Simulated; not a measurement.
# I2Cd4As6, LDA: a self-consistent calculation at fixed positions

Program: an electronic-structure code (development build), plane waves with its own PAW datasets. The cell is strained, with displaced atoms. It was generated, and needn't be a real material.

## Input

Lengths are in Å, energies in eV and positions fractional. Keys for the starting density, mixing and convergence are left out.

```yaml
crystal:
  lattice:
    - [4.288777, 4.747901, 0.057137]
    - [4.481468, -4.917334, 0.242024]
    - [1.250687, 0.121088, -7.92475]
  atoms:
    - { symbol: I, position: [0.62084, 0.862183, 0.98655] }
    - { symbol: I, position: [0.879752, 0.603658, 0.464922] }
    - { symbol: Cd, position: [0.199815, 0.883319, 0.988619] }
    - { symbol: Cd, position: [0.814885, 0.104462, 0.527808] }
    - { symbol: Cd, position: [0.652973, 0.333489, 0.926808] }
    - { symbol: Cd, position: [0.372503, 0.65001, 0.374937] }
    - { symbol: As, position: [0.152458, 0.118454, 0.673311] }
    - { symbol: As, position: [0.072576, 0.211124, 0.18126] }
    - { symbol: As, position: [0.038997, 0.466611, 0.975927] }
    - { symbol: As, position: [0.430694, 0.005647, 0.473164] }
    - { symbol: As, position: [0.430506, 0.325759, 0.22586] }
    - { symbol: As, position: [0.319036, 0.412792, 0.733575] }
kpoints:
  mp_grid: { grid: [3, 3, 3], shift: [0.0, 0.0, 0.5] }
magnetization:
  spin_polarized: false
scf:
  occupations: { method: fermi_dirac }
  lower_state_search: "off"
hamiltonian:
  pseudopotentials: { kind: paw }
  xc: lda
basis:
  ecutwfc: 420
```

## Result

- Free energy: -75825.4662 eV per cell, -6318.7889 eV per atom (its zero depends on the PAW datasets)
- Energy extrapolated to zero smearing: -75825.4573 eV per cell
- Valence electrons: 204
- k-points at the start of the run: 14
- Spin: not polarised

Electrons near each atom are the smooth valence density's integral over a sphere (radii in Å: I 1.40, Cd 1.40, As 1.40). The spheres may overlap, only waves up to 11 Å⁻¹ are summed, and the values aren't ionic charges.

| Atom | Electrons |
|---|---|
| I 1 | 15.08 |
| I 2 | 15.05 |
| Cd 3 | 18.66 |
| Cd 4 | 18.71 |
| Cd 5 | 18.72 |
| Cd 6 | 18.74 |
| As 7 | 14.20 |
| As 8 | 14.07 |
| As 9 | 14.07 |
| As 10 | 14.00 |
| As 11 | 14.02 |
| As 12 | 14.08 |

Long-wave Fourier components of the smooth valence density, as its integral over the cell times exp(-iG·r), in electrons:

| h k l | d, Å | Re | Im |
|---|---|---|---|
| 0 0 1 | 7.959 | 4.16 | -2.91 |
| 0 1 0 | 6.611 | 1.56 | -24.2 |
| 1 0 0 | 6.328 | -7.18 | -22.1 |
| 0 1 1 | 5.267 | 1.28 | 2.72 |
| 1 0 1 | 5.251 | -3.13 | 3.46 |
| 0 1 -1 | 4.921 | -19.4 | -9.54 |
| 1 -1 0 | 4.827 | -4.08 | 8.37 |
| 1 0 -1 | 4.701 | 7.41 | -13.3 |
| 1 1 0 | 4.352 | 6.28 | -7.87 |
| 1 -1 1 | 4.195 | 1.28 | -13.0 |
| 1 -1 -1 | 4.063 | -12.9 | -17.6 |
| 1 1 1 | 4.033 | -2.23 | -6.48 |
| 0 0 2 | 3.979 | 48.3 | 15.3 |
| 1 1 -1 | 3.634 | 5.59 | -6.39 |

This state isn't known to be the ground state.
